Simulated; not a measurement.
# O4ClBiGeDy, r2SCAN: a self-consistent calculation at fixed positions

Program: an electronic-structure code (development build), plane waves with its own PAW datasets. The cell is a crystal's, with a point defect. It was generated, and needn't be a real material.

## Input

Lengths are in Å, energies in eV and positions fractional. Keys for the starting density, mixing and convergence are left out.

```yaml
crystal:
  lattice:
    - [3.767635, -0.015633, -0.01543]
    - [-0.015633, 3.791325, -0.021736]
    - [-0.035591, -0.050137, 8.734943]
  atoms:
    - { symbol: O, position: [0.502331, 0.952646, 0.839766] }
    - { symbol: O, position: [0.034067, 0.481308, 0.839376] }
    - { symbol: O, position: [0.470384, 0.022035, 0.14978] }
    - { symbol: O, position: [0.974464, 0.530088, 0.155818] }
    - { symbol: Cl, position: [0.990664, 0.979075, 0.49737] }
    - { symbol: Bi, position: [0.472555, 0.483351, 0.716145] }
    - { symbol: Ge, position: [0.479859, 0.48292, 0.284674] }
    - { symbol: Dy, position: [0.013039, 0.97352, 0.997447] }
kpoints:
  mp_grid: { grid: [5, 5, 2], shift: [0.5, 0.5, 0.5] }
magnetization:
  spin_polarized: false
scf:
  occupations: { method: fermi_dirac }
  lower_state_search: standard
hamiltonian:
  pseudopotentials: { kind: paw }
  xc: r2scan
total_charge: -2
basis:
  ecutwfc: 500
```

## Result

- Free energy: -30668.6559 eV per cell, -3833.5820 eV per atom (its zero depends on the PAW datasets)
- Energy extrapolated to zero smearing: -30668.4883 eV per cell
- Valence electrons: 82
- k-points at the start of the run: 25
- Spin: not polarised

Electrons near each atom are the smooth valence density's integral over a sphere (radii in Å: O 0.95, Cl 1.28, Bi 1.40, Ge 1.40, Dy 1.40). The spheres may overlap, only waves up to 11 Å⁻¹ are summed, and the values aren't ionic charges.

| Atom | Electrons |
|---|---|
| O 1 | 5.84 |
| O 2 | 5.88 |
| O 3 | 5.75 |
| O 4 | 5.74 |
| Cl 5 | 6.32 |
| Bi 6 | 13.20 |
| Ge 7 | 12.80 |
| Dy 8 | 18.29 |

Long-wave Fourier components of the smooth valence density, as its integral over the cell times exp(-iG·r), in electrons:

| h k l | d, Å | Re | Im |
|---|---|---|---|
| 0 0 1 | 8.734 | 19.4 | 0.88 |
| 0 0 2 | 4.367 | -7.35 | 0.66 |
| 0 1 0 | 3.791 | -1.40 | 2.02 |
| 1 0 0 | 3.767 | -1.05 | -5.02 |
| 0 1 -1 | 3.492 | 14.7 | 1.48 |
| 1 0 -1 | 3.470 | 12.8 | -2.64 |
| 0 1 1 | 3.463 | 13.3 | 4.10 |
| 1 0 1 | 3.449 | 14.7 | -0.11 |
| 0 0 3 | 2.911 | 1.84 | 0.54 |
| 0 1 -2 | 2.879 | 31.6 | 4.30 |
| 1 0 -2 | 2.864 | 29.6 | 2.12 |
| 0 1 2 | 2.847 | 30.2 | 2.92 |
| 1 0 2 | 2.841 | 30.8 | 1.31 |
| 1 -1 0 | 2.683 | 14.3 | -2.60 |

This state isn't known to be the ground state.
